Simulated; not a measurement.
# O8K4Sb4, r2SCAN: a self-consistent calculation at fixed positions

Program: an electronic-structure code (development build), plane waves with its own PAW datasets. The cell is a slab in vacuum. It was generated, and needn't be a real material.

## Input

Lengths are in Å, energies in eV and positions fractional. Keys for the starting density, mixing and convergence are left out.

```yaml
crystal:
  lattice:
    - [5.489323, 0.0, 0.0]
    - [-0.236482, -7.610385, 0.0]
    - [0.0, 0.0, 22.1338235]
  atoms:
    - { symbol: O, position: [0.241085, 0.059167, 0.42733764] }
    - { symbol: O, position: [0.737239, 0.944998, 0.56868965] }
    - { symbol: O, position: [0.741616, 0.444951, 0.42910789] }
    - { symbol: O, position: [0.236341, 0.560696, 0.5685933] }
    - { symbol: K, position: [0.241863, 0.404504, 0.45470544] }
    - { symbol: K, position: [0.737865, 0.600787, 0.54398713] }
    - { symbol: K, position: [0.744377, 0.098435, 0.45539698] }
    - { symbol: K, position: [0.238602, 0.906247, 0.54291561] }
    - { symbol: O, position: [0.991747, 0.75151, 0.42142178] }
    - { symbol: O, position: [0.484131, 0.253995, 0.57620557] }
    - { symbol: O, position: [0.989962, 0.251428, 0.57545641] }
    - { symbol: O, position: [0.49672, 0.750059, 0.4216586] }
    - { symbol: Sb, position: [0.249401, 0.874761, 0.38434279] }
    - { symbol: Sb, position: [0.734693, 0.128539, 0.61597236] }
    - { symbol: Sb, position: [0.744301, 0.628615, 0.38402764] }
    - { symbol: Sb, position: [0.233075, 0.376216, 0.61514666] }
kpoints:
  mp_grid: { grid: [4, 3, 1], shift: [0.0, 0.5, 0.0] }
magnetization:
  spin_polarized: false
scf:
  occupations: { method: fermi_dirac }
  lower_state_search: "off"
hamiltonian:
  pseudopotentials: { kind: paw }
  xc: r2scan
efield:
  axis: 3
  dipole_correction: true
basis:
  ecutwfc: 500
```

## Result

- Free energy: -36716.2387 eV per cell, -2294.7649 eV per atom (its zero depends on the PAW datasets)
- Energy extrapolated to zero smearing: -36716.2387 eV per cell
- Valence electrons: 144
- k-points at the start of the run: 7
- Spin: not polarised

Electrons near each atom are the smooth valence density's integral over a sphere (radii in Å: O 0.95, K 1.40, Sb 1.40). The spheres may overlap, only waves up to 11 Å⁻¹ are summed, and the values aren't ionic charges.

| Atom | Electrons |
|---|---|
| O 1 | 5.90 |
| O 2 | 5.85 |
| O 3 | 5.88 |
| O 4 | 5.85 |
| K 5 | 7.84 |
| K 6 | 7.84 |
| K 7 | 7.84 |
| K 8 | 7.84 |
| O 9 | 5.96 |
| O 10 | 5.88 |
| O 11 | 5.93 |
| O 12 | 5.93 |
| Sb 13 | 14.49 |
| Sb 14 | 14.20 |
| Sb 15 | 14.52 |
| Sb 16 | 14.35 |

Long-wave Fourier components of the smooth valence density, as its integral over the cell times exp(-iG·r), in electrons:

| h k l | d, Å | Re | Im |
|---|---|---|---|
| 0 0 1 | 22.134 | -121 | -0.61 |
| 0 0 2 | 11.067 | 63.9 | 0.82 |
| 0 1 0 | 7.610 | -0.12 | 0.18 |
| 0 0 3 | 7.378 | 0.86 | -0.45 |
| 0 1 1 | 7.197 | 27.8 | -0.42 |
| 0 1 -1 | 7.197 | -27.6 | 0.24 |
| 0 1 2 | 6.271 | -39.8 | 0.41 |
| 0 1 -2 | 6.271 | 39.7 | -0.62 |
| 0 0 4 | 5.534 | -47.2 | -0.38 |
| 1 0 0 | 5.487 | -0.17 | -0.03 |
| 1 0 1 | 5.325 | 0.10 | 0.34 |
| 1 0 -1 | 5.325 | 0.06 | -0.23 |
| 0 1 3 | 5.297 | 30.3 | -0.20 |
| 0 1 -3 | 5.297 | -30.3 | 0.71 |

This state isn't known to be the ground state.
